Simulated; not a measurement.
# VO2Li, PBE: a self-consistent calculation at fixed positions

Program: an electronic-structure code (development build), plane waves with its own PAW datasets. The cell matches entry 1529719 of the Crystallography Open Database, at 1.016 times its volume per atom.

## Input

Lengths are in Å, energies in eV and positions fractional. Keys for the starting density, mixing and convergence are left out.

```yaml
crystal:
  lattice:
    - [2.852068, 0.0, 0.0]
    - [-1.426034, 2.46997, 0.0]
    - [-1.426034, 0.823323, 4.950102]
  atoms:
    - { symbol: V, position: [0.5, 0.5, 0.5] }
    - { symbol: O, position: [0.2418, 0.7582, 0.7254] }
    - { symbol: O, position: [0.7582, 0.2418, 0.2746] }
    - { symbol: Li, position: [0.0, 0.0, 0.0] }
kpoints:
  mp_grid: { grid: [7, 7, 4], shift: [0.5, 0.5, 0.5] }
magnetization:
  spin_polarized: false
scf:
  occupations: { method: fermi_dirac }
  lower_state_search: "off"
hamiltonian:
  pseudopotentials: { kind: paw }
  xc: pbe
basis:
  ecutwfc: 420
```

## Result

- Free energy: -4255.8232 eV per cell, -1063.9558 eV per atom (its zero depends on the PAW datasets)
- Energy extrapolated to zero smearing: -4255.7857 eV per cell
- Valence electrons: 28
- k-points at the start of the run: 56
- Spin: not polarised

Electrons near each atom are the smooth valence density's integral over a sphere (radii in Å: V 1.40, O 0.95, Li 1.40). The spheres may overlap, only waves up to 11 Å⁻¹ are summed, and the values aren't ionic charges.

| Atom | Electrons |
|---|---|
| V 1 | 13.22 |
| O 2 | 5.77 |
| O 3 | 5.77 |
| Li 4 | 3.28 |

Long-wave Fourier components of the smooth valence density, as its integral over the cell times exp(-iG·r), in electrons:

| h k l | d, Å | Re | Im |
|---|---|---|---|
| 0 0 1 | 4.950 | -9.99 | 0.00 |
| 0 0 2 | 2.475 | 1.39 | 0.00 |
| 0 1 0 | 2.437 | -4.97 | 0.00 |
| 1 0 0 | 2.437 | -4.97 | 0.00 |
| 1 -1 -1 | 2.437 | -4.97 | 0.00 |
| 1 -1 0 | 2.344 | 1.11 | 0.00 |
| 0 1 1 | 2.344 | 1.11 | 0.00 |
| 1 0 -1 | 2.344 | 1.11 | 0.00 |
| 0 1 -1 | 2.056 | 13.6 | 0.00 |
| 1 0 1 | 2.056 | 13.6 | 0.00 |
| 1 -1 -2 | 2.056 | 13.6 | 0.00 |
| 0 1 2 | 1.899 | -2.51 | 0.00 |
| 1 -1 1 | 1.899 | -2.51 | 0.00 |
| 1 0 -2 | 1.899 | -2.51 | 0.00 |

This state isn't known to be the ground state.
